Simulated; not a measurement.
# Co4F8, r2SCAN: a self-consistent calculation at fixed positions

Program: an electronic-structure code (development build), plane waves with its own PAW datasets. The cell is a known structure type with other elements put in, at an estimated volume. It was generated, and needn't be a real material.

## Input

Lengths are in Å, energies in eV and positions fractional. Keys for the starting density, mixing and convergence are left out.

```yaml
crystal:
  lattice:
    - [4.657718, 0.0, 0.0]
    - [0.0, 4.657718, 0.0]
    - [0.0, 0.0, 4.657718]
  atoms:
    - { symbol: Co, position: [0.0, 0.0, 0.0] }
    - { symbol: Co, position: [0.5, 0.5, 0.0] }
    - { symbol: Co, position: [0.5, 0.0, 0.5] }
    - { symbol: Co, position: [0.0, 0.5, 0.5] }
    - { symbol: F, position: [0.25, 0.25, 0.25] }
    - { symbol: F, position: [0.75, 0.25, 0.25] }
    - { symbol: F, position: [0.25, 0.75, 0.25] }
    - { symbol: F, position: [0.75, 0.75, 0.25] }
    - { symbol: F, position: [0.25, 0.25, 0.75] }
    - { symbol: F, position: [0.75, 0.25, 0.75] }
    - { symbol: F, position: [0.25, 0.75, 0.75] }
    - { symbol: F, position: [0.75, 0.75, 0.75] }
kpoints:
  mp_grid: { grid: [4, 4, 4], shift: [0.0, 0.0, 0.0] }
magnetization:
  spin_polarized: false
scf:
  occupations: { method: gaussian, width: 0.0297 }
  lower_state_search: "off"
hamiltonian:
  pseudopotentials: { kind: paw }
  xc: r2scan
basis:
  ecutwfc: 500
```

## Result

- Free energy: -26994.2164 eV per cell, -2249.5180 eV per atom (its zero depends on the PAW datasets)
- Energy extrapolated to zero smearing: -26994.2105 eV per cell
- Valence electrons: 124
- k-points at the start of the run: 10
- Spin: not polarised

Electrons near each atom are the smooth valence density's integral over a sphere (radii in Å: Co 1.39, F 0.96). The spheres may overlap, only waves up to 11 Å⁻¹ are summed, and the values aren't ionic charges.

| Atom | Electrons |
|---|---|
| Co 1 | 17.02 |
| Co 2 | 17.02 |
| Co 3 | 17.02 |
| Co 4 | 17.02 |
| F 5 | 6.84 |
| F 6 | 6.84 |
| F 7 | 6.84 |
| F 8 | 6.84 |
| F 9 | 6.84 |
| F 10 | 6.84 |
| F 11 | 6.84 |
| F 12 | 6.84 |

Long-wave Fourier components of the smooth valence density, as the integral over the cell of the density times exp(-iG·r), in electrons:

| h k l | d, Å | Re | Im |
|---|---|---|---|
| 1 1 1 | 2.689 | 47.4 | 0.00 |
| 1 1 -1 | 2.689 | 47.4 | 0.00 |
| 1 -1 1 | 2.689 | 47.4 | 0.00 |
| 1 -1 -1 | 2.689 | 47.4 | 0.00 |
| 0 0 2 | 2.329 | 6.41 | 0.00 |
| 0 2 0 | 2.329 | 6.41 | 0.00 |
| 2 0 0 | 2.329 | 6.41 | 0.00 |
| 0 2 2 | 1.647 | 57.0 | 0.00 |
| 0 2 -2 | 1.647 | 57.0 | 0.00 |
| 2 0 2 | 1.647 | 57.0 | 0.00 |
| 2 0 -2 | 1.647 | 57.0 | 0.00 |
| 2 2 0 | 1.647 | 57.0 | 0.00 |
| 2 -2 0 | 1.647 | 57.0 | 0.00 |

This state isn't known to be the ground state. Spin polarisation was switched off, and a magnetic state may lie much lower.
